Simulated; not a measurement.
# ZrAu2Bi2, a composed functional: a self-consistent calculation at fixed positions

Program: an electronic-structure code (development build), plane waves with its own PAW datasets. The cell is a known structure type with other elements put in, at an estimated volume. It was generated, and needn't be a real material.

## Input

Lengths are in Å, energies in eV and positions fractional. Keys for the starting density, mixing and convergence are left out.

```yaml
crystal:
  lattice:
    - [0.0, 4.761003, 0.0]
    - [4.761003, 0.0, 0.0]
    - [2.380501, 2.380501, -5.497185]
  atoms:
    - { symbol: Zr, position: [0.0, 0.0, 0.0] }
    - { symbol: Au, position: [0.75, 0.25, 0.5] }
    - { symbol: Au, position: [0.25, 0.75, 0.5] }
    - { symbol: Bi, position: [0.379, 0.379, 0.242] }
    - { symbol: Bi, position: [0.621, 0.621, 0.758] }
kpoints:
  mp_grid: { grid: [4, 4, 4], shift: [0.0, 0.0, 0.0] }
magnetization:
  spin_polarized: false
scf:
  occupations: { method: cold, width: 0.2012 }
  lower_state_search: "off"
hamiltonian:
  pseudopotentials: { kind: paw }
  xc: { exchange: { b88: 0.32, slater: 0.68 }, correlation: pbe }
basis:
  ecutwfc: 420
```

## Result

- Free energy: -54160.6901 eV per cell, -10832.1380 eV per atom (its zero depends on the PAW datasets)
- Energy extrapolated to zero smearing: -54160.6879 eV per cell
- Valence electrons: 80
- k-points at the start of the run: 13
- Spin: not polarised

Electrons near each atom are the smooth valence density's integral over a sphere (radii in Å: Zr 1.40, Au 1.40, Bi 1.40). The spheres may overlap, only waves up to 11 Å⁻¹ are summed, and the values aren't ionic charges.

| Atom | Electrons |
|---|---|
| Zr 1 | 9.66 |
| Au 2 | 17.89 |
| Au 3 | 17.89 |
| Bi 4 | 13.03 |
| Bi 5 | 13.03 |

Long-wave Fourier components of the smooth valence density, as its integral over the cell times exp(-iG·r), in electrons:

| h k l | d, Å | Re | Im |
|---|---|---|---|
| 0 0 1 | 5.497 | -22.1 | 0.00 |
| 1 0 1 | 4.369 | -7.42 | 0.00 |
| 0 1 0 | 4.369 | -7.42 | 0.00 |
| 0 1 1 | 4.369 | -7.42 | 0.00 |
| 1 0 0 | 4.369 | -7.42 | 0.00 |
| 1 1 1 | 3.366 | -1.51 | 0.00 |
| 1 -1 0 | 3.366 | -1.51 | 0.00 |
| 0 1 2 | 2.904 | 15.4 | 0.00 |
| 0 1 -1 | 2.904 | 15.4 | 0.00 |
| 1 0 2 | 2.904 | 15.4 | 0.00 |
| 1 0 -1 | 2.904 | 15.4 | 0.00 |
| 1 1 0 | 2.871 | 28.7 | 0.00 |
| 1 1 2 | 2.871 | 28.7 | 0.00 |
| 1 -1 1 | 2.871 | 28.7 | 0.00 |

This state isn't known to be the ground state.
